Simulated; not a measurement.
# P8Au2F2, RPBE: a self-consistent calculation at fixed positions

Program: an electronic-structure code (development build), plane waves with its own PAW datasets. The cell is a slab in vacuum. It was generated, and needn't be a real material.

## Input

Lengths are in Å, energies in eV and positions fractional. Keys for the starting density, mixing and convergence are left out.

```yaml
crystal:
  lattice:
    - [7.145033, 0.0, 0.0]
    - [-1.40813, 7.058336, 0.0]
    - [0.0, 0.0, 19.67333649]
  atoms:
    - { symbol: P, position: [0.942912, 0.721299, 0.43205686] }
    - { symbol: P, position: [0.928482, 0.35237, 0.56794314] }
    - { symbol: P, position: [0.588668, 0.285199, 0.43621471] }
    - { symbol: P, position: [0.268943, 0.856223, 0.54592244] }
    - { symbol: Au, position: [0.638146, 0.943195, 0.47047312] }
    - { symbol: Au, position: [0.198086, 0.232333, 0.50980211] }
    - { symbol: P, position: [0.255917, 0.014687, 0.44426752] }
    - { symbol: P, position: [0.633893, 0.132309, 0.55450983] }
    - { symbol: P, position: [0.568199, 0.608962, 0.50497618] }
    - { symbol: P, position: [0.326275, 0.537877, 0.48726976] }
    - { symbol: F, position: [0.886505, 0.394764, 0.46670577] }
    - { symbol: F, position: [0.006579, 0.726106, 0.53555781] }
kpoints:
  mp_grid: { grid: [3, 3, 1], shift: [0.0, 0.5, 0.0] }
magnetization:
  spin_polarized: false
scf:
  occupations: { method: fermi_dirac, width: 0.0111 }
  lower_state_search: "off"
hamiltonian:
  pseudopotentials: { kind: paw }
  xc: rpbe
efield:
  axis: 3
  dipole_correction: true
basis:
  ecutwfc: 420
```

## Result

- Free energy: -34007.3542 eV per cell, -2833.9462 eV per atom (its zero depends on the PAW datasets)
- Energy extrapolated to zero smearing: -34007.3525 eV per cell
- Valence electrons: 92
- k-points at the start of the run: 5
- Spin: not polarised

Electrons near each atom are the smooth valence density's integral over a sphere (radii in Å: P 1.39, Au 1.40, F 0.96). The spheres may overlap, only waves up to 11 Å⁻¹ are summed, and the values aren't ionic charges.

| Atom | Electrons |
|---|---|
| P 1 | 3.91 |
| P 2 | 4.21 |
| P 3 | 4.08 |
| P 4 | 4.35 |
| Au 5 | 18.03 |
| Au 6 | 18.19 |
| P 7 | 4.80 |
| P 8 | 4.68 |
| P 9 | 5.10 |
| P 10 | 5.32 |
| F 11 | 6.63 |
| F 12 | 6.65 |

Long-wave Fourier components of the smooth valence density, as its integral over the cell times exp(-iG·r), in electrons:

| h k l | d, Å | Re | Im |
|---|---|---|---|
| 0 0 1 | 19.673 | -87.7 | -2.99 |
| 0 0 2 | 9.837 | 75.9 | 5.41 |
| 0 1 0 | 7.058 | 9.93 | -8.54 |
| 1 0 0 | 7.007 | 1.04 | -0.76 |
| 0 1 1 | 6.644 | -8.32 | 6.40 |
| 0 1 -1 | 6.644 | -10.7 | 10.1 |
| 1 0 1 | 6.601 | 2.50 | 4.25 |
| 1 0 -1 | 6.601 | -4.27 | -1.89 |
| 0 0 3 | 6.558 | -59.8 | -6.92 |
| 0 1 2 | 5.735 | 6.40 | -4.11 |
| 0 1 -2 | 5.735 | 10.3 | -11.0 |
| 1 0 2 | 5.707 | -6.11 | -8.03 |
| 1 0 -2 | 5.707 | 7.03 | 3.42 |
| 1 -1 0 | 5.545 | -3.21 | 5.76 |

This state isn't known to be the ground state.
